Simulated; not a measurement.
# O4Sc2Rb2, a composed functional: a self-consistent calculation at fixed positions

Program: an electronic-structure code (development build), plane waves with its own PAW datasets. The cell matches entry 1528203 of the Crystallography Open Database, at 0.981 times its volume per atom.

## Input

Lengths are in Å, energies in eV and positions fractional. Keys for the starting density, mixing and convergence are left out.

```yaml
crystal:
  lattice:
    - [3.23057338, 0.0, 0.0]
    - [-1.61528669, 2.79776002, 0.0]
    - [0.0, 0.0, 12.70566325]
  atoms:
    - { symbol: O, position: [0.3333, 0.6667, 0.0837] }
    - { symbol: O, position: [0.6666, 0.3333, 0.5837] }
    - { symbol: O, position: [0.3333, 0.6667, 0.4163] }
    - { symbol: O, position: [0.6667, 0.3334, 0.9163] }
    - { symbol: Sc, position: [0.0, 0.0, 0.0] }
    - { symbol: Sc, position: [0.0, 0.0, 0.5] }
    - { symbol: Rb, position: [0.6667, 0.3333, 0.25] }
    - { symbol: Rb, position: [0.3334, 0.6667, 0.75] }
kpoints:
  mp_grid: { grid: [6, 6, 2], shift: [0.0, 0.0, 0.5] }
magnetization:
  spin_polarized: false
scf:
  occupations: { method: fermi_dirac }
  lower_state_search: "off"
hamiltonian:
  pseudopotentials: { kind: paw }
  xc: { exchange: rpbe, correlation: lda }
basis:
  ecutwfc: 420
```

## Result

- Free energy: -13276.1299 eV per cell, -1659.5162 eV per atom (its zero depends on the PAW datasets)
- Energy extrapolated to zero smearing: -13276.1299 eV per cell
- Valence electrons: 64
- k-points at the start of the run: 36
- Spin: not polarised

Electrons near each atom are the smooth valence density's integral over a sphere (radii in Å: O 0.95, Sc 1.40, Rb 1.40). The spheres may overlap, only waves up to 11 Å⁻¹ are summed, and the values aren't ionic charges.

| Atom | Electrons |
|---|---|
| O 1 | 5.76 |
| O 2 | 5.76 |
| O 3 | 5.76 |
| O 4 | 5.76 |
| Sc 5 | 9.95 |
| Sc 6 | 9.95 |
| Rb 7 | 7.59 |
| Rb 8 | 7.59 |

Long-wave Fourier components of the smooth valence density, as the integral over the cell of the density times exp(-iG·r), in electrons:

| h k l | d, Å | Re | Im |
|---|---|---|---|
| 0 0 2 | 6.353 | 15.7 | 0.00 |
| 0 0 4 | 3.176 | 12.3 | 0.00 |
| 0 1 0 | 2.798 | -0.83 | 0.00 |
| 1 0 0 | 2.798 | -0.84 | 0.00 |
| 1 -1 0 | 2.798 | -0.84 | 0.00 |
| 0 1 1 | 2.732 | 1.17 | 0.00 |
| 0 1 -1 | 2.732 | -1.17 | 0.00 |
| 1 0 1 | 2.732 | -1.17 | 0.00 |
| 1 0 -1 | 2.732 | 1.18 | 0.00 |
| 1 -1 1 | 2.732 | 1.17 | 0.00 |
| 1 -1 -1 | 2.732 | -1.17 | 0.00 |
| 0 1 2 | 2.561 | 10.3 | 0.00 |
| 0 1 -2 | 2.561 | 10.3 | 0.00 |
| 1 0 2 | 2.561 | 10.3 | 0.00 |

This state isn't known to be the ground state.
